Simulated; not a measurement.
# Hf2Te2Ge2, PBE: a self-consistent calculation at fixed positions

Program: an electronic-structure code (development build), plane waves with its own PAW datasets. The cell is strained, with displaced atoms. It was generated, and needn't be a real material.

## Input

Lengths are in Å, energies in eV and positions fractional. Keys for the starting density, mixing and convergence are left out.

```yaml
crystal:
  lattice:
    - [3.848994, 0.025868, -0.011179]
    - [0.025868, 3.854775, -0.012627]
    - [-0.024553, -0.027733, 8.489893]
  atoms:
    - { symbol: Hf, position: [0.990024, 0.510999, 0.241666] }
    - { symbol: Hf, position: [0.491639, 0.996491, 0.755392] }
    - { symbol: Te, position: [0.001485, 0.47776, 0.618746] }
    - { symbol: Te, position: [0.498051, 0.968415, 0.375818] }
    - { symbol: Ge, position: [0.995872, 0.998107, 0.994347] }
    - { symbol: Ge, position: [0.493792, 0.490205, 0.994822] }
kpoints:
  mp_grid: { grid: [5, 5, 2], shift: [0.0, 0.5, 0.5] }
magnetization:
  spin_polarized: false
scf:
  occupations: { method: fermi_dirac, width: 0.0122 }
  lower_state_search: "off"
hamiltonian:
  pseudopotentials: { kind: paw }
  xc: pbe
basis:
  ecutwfc: 420
```

## Result

- Free energy: -53996.4452 eV per cell, -8999.4075 eV per atom (its zero depends on the PAW datasets)
- Energy extrapolated to zero smearing: -53996.4452 eV per cell
- Valence electrons: 112
- k-points at the start of the run: 25
- Spin: not polarised

Electrons near each atom are the smooth valence density's integral over a sphere (radii in Å: Hf 1.40, Te 1.40, Ge 1.40). The spheres may overlap, only waves up to 11 Å⁻¹ are summed, and the values aren't ionic charges.

| Atom | Electrons |
|---|---|
| Hf 1 | 23.96 |
| Hf 2 | 23.98 |
| Te 3 | 14.29 |
| Te 4 | 14.30 |
| Ge 5 | 13.15 |
| Ge 6 | 13.15 |

Long-wave Fourier components of the smooth valence density, as its integral over the cell times exp(-iG·r), in electrons:

| h k l | d, Å | Re | Im |
|---|---|---|---|
| 0 0 1 | 8.490 | 7.22 | 0.56 |
| 0 0 2 | 4.245 | -17.6 | 0.82 |
| 0 1 0 | 3.854 | -0.04 | 1.94 |
| 1 0 0 | 3.849 | -0.01 | -0.18 |
| 0 1 -1 | 3.518 | -3.44 | -24.4 |
| 1 0 -1 | 3.513 | -2.08 | 23.3 |
| 0 1 1 | 3.501 | 3.42 | 22.7 |
| 1 0 1 | 3.498 | 2.27 | -23.2 |
| 0 1 -2 | 2.863 | 2.23 | -22.8 |
| 1 0 -2 | 2.859 | 0.48 | 20.6 |
| 0 1 2 | 2.844 | -3.60 | 18.5 |
| 1 0 2 | 2.843 | 0.88 | -21.1 |
| 0 0 3 | 2.830 | 25.8 | 2.37 |
| 1 1 0 | 2.742 | -31.3 | -2.75 |

This state isn't known to be the ground state.
